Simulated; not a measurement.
# B2As6, PBE: a self-consistent calculation at fixed positions

Program: an electronic-structure code (development build), plane waves with its own PAW datasets. The cell is a known structure type with other elements put in, then strained and with its atoms displaced. It was generated, and needn't be a real material.

## Input

Lengths are in Å, energies in eV and positions fractional. Keys for the starting density, mixing and convergence are left out.

```yaml
crystal:
  lattice:
    - [5.731155, -0.124321, 0.021864]
    - [-2.973242, 4.919941, 0.047262]
    - [0.023279, 0.071545, 6.068208]
  atoms:
    - { symbol: B, position: [0.341903, 0.688647, 0.238618] }
    - { symbol: B, position: [0.663737, 0.33184, 0.734728] }
    - { symbol: As, position: [0.026372, 0.353266, 0.246749] }
    - { symbol: As, position: [0.715967, 0.060849, 0.738582] }
    - { symbol: As, position: [0.617828, 0.652693, 0.259816] }
    - { symbol: As, position: [0.945756, 0.629361, 0.756406] }
    - { symbol: As, position: [0.296578, 0.941885, 0.243763] }
    - { symbol: As, position: [0.353041, 0.3155, 0.738417] }
kpoints:
  mp_grid: { grid: [4, 4, 3], shift: [0.0, 0.0, 0.0] }
magnetization:
  spin_polarized: false
scf:
  occupations: { method: fermi_dirac, width: 0.1224 }
  lower_state_search: "off"
hamiltonian:
  pseudopotentials: { kind: paw }
  xc: pbe
basis:
  ecutwfc: 420
```

## Result

- Free energy: -29435.6186 eV per cell, -3679.4523 eV per atom (its zero depends on the PAW datasets)
- Energy extrapolated to zero smearing: -29435.4645 eV per cell
- Valence electrons: 96
- k-points at the start of the run: 26
- Spin: not polarised

Electrons near each atom are the smooth valence density's integral over a sphere (radii in Å: B 1.15, As 1.40). The spheres may overlap, only waves up to 11 Å⁻¹ are summed, and the values aren't ionic charges.

| Atom | Electrons |
|---|---|
| B 1 | 4.43 |
| B 2 | 4.49 |
| As 3 | 14.02 |
| As 4 | 14.13 |
| As 5 | 14.17 |
| As 6 | 14.34 |
| As 7 | 14.34 |
| As 8 | 14.13 |

Long-wave Fourier components of the smooth valence density, as its integral over the cell times exp(-iG·r), in electrons:

| h k l | d, Å | Re | Im |
|---|---|---|---|
| 0 0 1 | 6.067 | -1.48 | -0.06 |
| 1 -1 0 | 5.030 | -3.64 | -0.27 |
| 0 1 0 | 4.853 | -7.04 | -2.17 |
| 1 0 0 | 4.840 | -1.36 | 0.84 |
| 1 -1 -1 | 3.882 | -12.2 | -2.30 |
| 1 -1 1 | 3.863 | 8.95 | 0.44 |
| 0 1 1 | 3.835 | 14.3 | 1.78 |
| 1 0 1 | 3.819 | -12.5 | 0.80 |
| 1 0 -1 | 3.749 | 15.9 | -3.19 |
| 0 1 -1 | 3.746 | -14.1 | 0.40 |
| 0 0 2 | 3.033 | -63.0 | -2.53 |
| 1 -2 0 | 2.872 | -26.7 | 1.52 |
| 2 -1 0 | 2.863 | -29.0 | -0.84 |
| 1 1 0 | 2.765 | -16.0 | -3.76 |

This state isn't known to be the ground state.
